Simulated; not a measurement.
# CoN2C2S2, revPBE: a self-consistent calculation at fixed positions

Program: an electronic-structure code (development build), plane waves with its own PAW datasets. The cell is strained, with displaced atoms. It was generated, and needn't be a real material.

## Input

Lengths are in Å, energies in eV and positions fractional. Keys for the starting density, mixing and convergence are left out.

```yaml
crystal:
  lattice:
    - [0.003171, 3.669174, -0.00426]
    - [5.246965, -1.830051, 0.003204]
    - [1.717716, 0.008251, -5.836641]
  atoms:
    - { symbol: Co, position: [0.016657, 0.999081, 0.021166] }
    - { symbol: "N", position: [0.858138, 0.737835, 0.812369] }
    - { symbol: "N", position: [0.121254, 0.285168, 0.179748] }
    - { symbol: C, position: [0.763175, 0.522777, 0.775417] }
    - { symbol: C, position: [0.27393, 0.485053, 0.222982] }
    - { symbol: S, position: [0.624825, 0.246866, 0.736479] }
    - { symbol: S, position: [0.347622, 0.741129, 0.26005] }
kpoints:
  mp_grid: { grid: [5, 4, 3], shift: [0.0, 0.5, 0.0] }
magnetization:
  spin_polarized: false
scf:
  occupations: { method: fermi_dirac, width: 0.0868 }
  lower_state_search: "off"
hamiltonian:
  pseudopotentials: { kind: paw }
  xc: revpbe
basis:
  ecutwfc: 420
```

## Result

- Free energy: -8208.9988 eV per cell, -1172.7141 eV per atom (its zero depends on the PAW datasets)
- Energy extrapolated to zero smearing: -8208.9283 eV per cell
- Valence electrons: 47
- k-points at the start of the run: 30
- Spin: not polarised

Electrons near each atom are the smooth valence density's integral over a sphere (radii in Å: Co 1.39, N 1.02, C 1.06, S 1.32). The spheres may overlap, only waves up to 11 Å⁻¹ are summed, and the values aren't ionic charges.

| Atom | Electrons |
|---|---|
| Co 1 | 16.49 |
| N 2 | 5.21 |
| N 3 | 5.34 |
| C 4 | 4.90 |
| C 5 | 5.26 |
| S 6 | 5.86 |
| S 7 | 6.14 |

Long-wave Fourier components of the smooth valence density, as its integral over the cell times exp(-iG·r), in electrons:

| h k l | d, Å | Re | Im |
|---|---|---|---|
| 0 0 1 | 5.837 | 19.4 | -1.96 |
| 0 1 0 | 5.035 | 7.24 | 0.34 |
| 0 1 1 | 4.490 | 12.8 | -1.04 |
| 1 0 0 | 3.449 | 14.1 | -1.44 |
| 1 -1 0 | 3.446 | 13.9 | -1.07 |
| 0 1 -1 | 3.371 | 12.8 | 1.06 |
| 1 0 1 | 3.107 | 1.14 | -3.14 |
| 1 -1 -1 | 3.099 | 1.86 | 0.19 |
| 0 0 2 | 2.918 | -1.42 | -3.64 |
| 0 1 2 | 2.906 | 11.2 | -3.19 |
| 1 -1 1 | 2.852 | 25.6 | -2.11 |
| 1 0 -1 | 2.848 | 26.2 | 0.35 |
| 0 2 1 | 2.593 | 12.4 | -1.42 |
| 0 2 0 | 2.518 | 5.73 | 0.46 |

This state isn't known to be the ground state.
